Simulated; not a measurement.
# Nd2K2S4, PBE: a self-consistent calculation at fixed positions

Program: an electronic-structure code (development build), plane waves with its own PAW datasets. The cell is a known structure type with other elements put in, at an estimated volume. It was generated, and needn't be a real material.

## Input

Lengths are in Å, energies in eV and positions fractional. Keys for the starting density, mixing and convergence are left out.

```yaml
crystal:
  lattice:
    - [2.01024064, 3.48184328, 0.0]
    - [6.03071993, -3.48184328, 0.0]
    - [-2.01023964, 1.16061476, 7.42229038]
  symmetry: { detect: false, time_reversal: true }
  atoms:
    - { symbol: Nd, position: [0.0, 0.5, 0.5], spin: 3.0 }
    - { symbol: Nd, position: [0.5, 0.0, 0.5], spin: 3.0 }
    - { symbol: K, position: [0.0, 0.0, 0.0] }
    - { symbol: K, position: [0.5, 0.5, 0.0] }
    - { symbol: S, position: [0.0, 0.23369, 0.70107] }
    - { symbol: S, position: [0.5, 0.73369, 0.70107] }
    - { symbol: S, position: [0.0, 0.76631, 0.29893] }
    - { symbol: S, position: [0.5, 0.26631, 0.29893] }
kpoints:
  mp_grid: { grid: [5, 3, 3], shift: [0.0, 0.5, 0.0] }
magnetization:
  spin_polarized: true
scf:
  occupations: { method: fermi_dirac }
  lower_state_search: standard
hamiltonian:
  pseudopotentials: { kind: paw }
  xc: pbe
basis:
  ecutwfc: 420
```

## Result

- Free energy: -21360.2499 eV per cell, -2670.0312 eV per atom (its zero depends on the PAW datasets)
- Energy extrapolated to zero smearing: -21360.1997 eV per cell
- Valence electrons: 70
- k-points at the start of the run: 23
- Spin: collinear
- Total spin moment of the cell: about 6.0 μB

Electrons near each atom are the smooth valence density's integral over a sphere (radii in Å: Nd 1.40, K 1.40, S 1.32). The spheres may overlap, only waves up to 11 Å⁻¹ are summed, and the values aren't ionic charges. The spin moments are the program's own, from other spheres that don't overlap.

| Atom | Electrons | Spin moment, μB |
|---|---|---|
| Nd 1 | 11.58 | 3.01 |
| Nd 2 | 11.58 | 3.01 |
| K 3 | 7.85 | 0.00 |
| K 4 | 7.85 | 0.00 |
| S 5 | 5.42 | -0.05 |
| S 6 | 5.42 | -0.05 |
| S 7 | 5.42 | -0.05 |
| S 8 | 5.42 | -0.05 |

Long-wave Fourier components of the smooth valence density, as its integral over the cell times exp(-iG·r), in electrons:

| h k l | d, Å | Re | Im |
|---|---|---|---|
| 0 0 1 | 7.422 | -14.7 | 0.00 |
| 0 0 2 | 3.711 | 16.4 | 0.00 |
| 1 -1 0 | 3.440 | -2.54 | 0.00 |
| 1 1 0 | 3.440 | -2.54 | 0.00 |
| 0 2 -1 | 3.440 | -2.54 | 0.00 |
| 1 -1 1 | 3.323 | 13.4 | 0.00 |
| 1 1 -1 | 3.323 | 13.4 | 0.00 |
| 0 2 0 | 3.323 | 13.4 | 0.00 |
| 1 -1 -1 | 2.952 | 32.5 | 0.00 |
| 1 1 1 | 2.952 | 32.5 | 0.00 |
| 0 2 -2 | 2.952 | 32.5 | 0.00 |
| 1 -1 2 | 2.743 | 2.05 | 0.00 |
| 1 1 -2 | 2.743 | 2.05 | 0.00 |
| 0 2 1 | 2.743 | 2.05 | 0.00 |

This state isn't known to be the ground state. An open f shell has many self-consistent states, and a run often ends in a higher one.
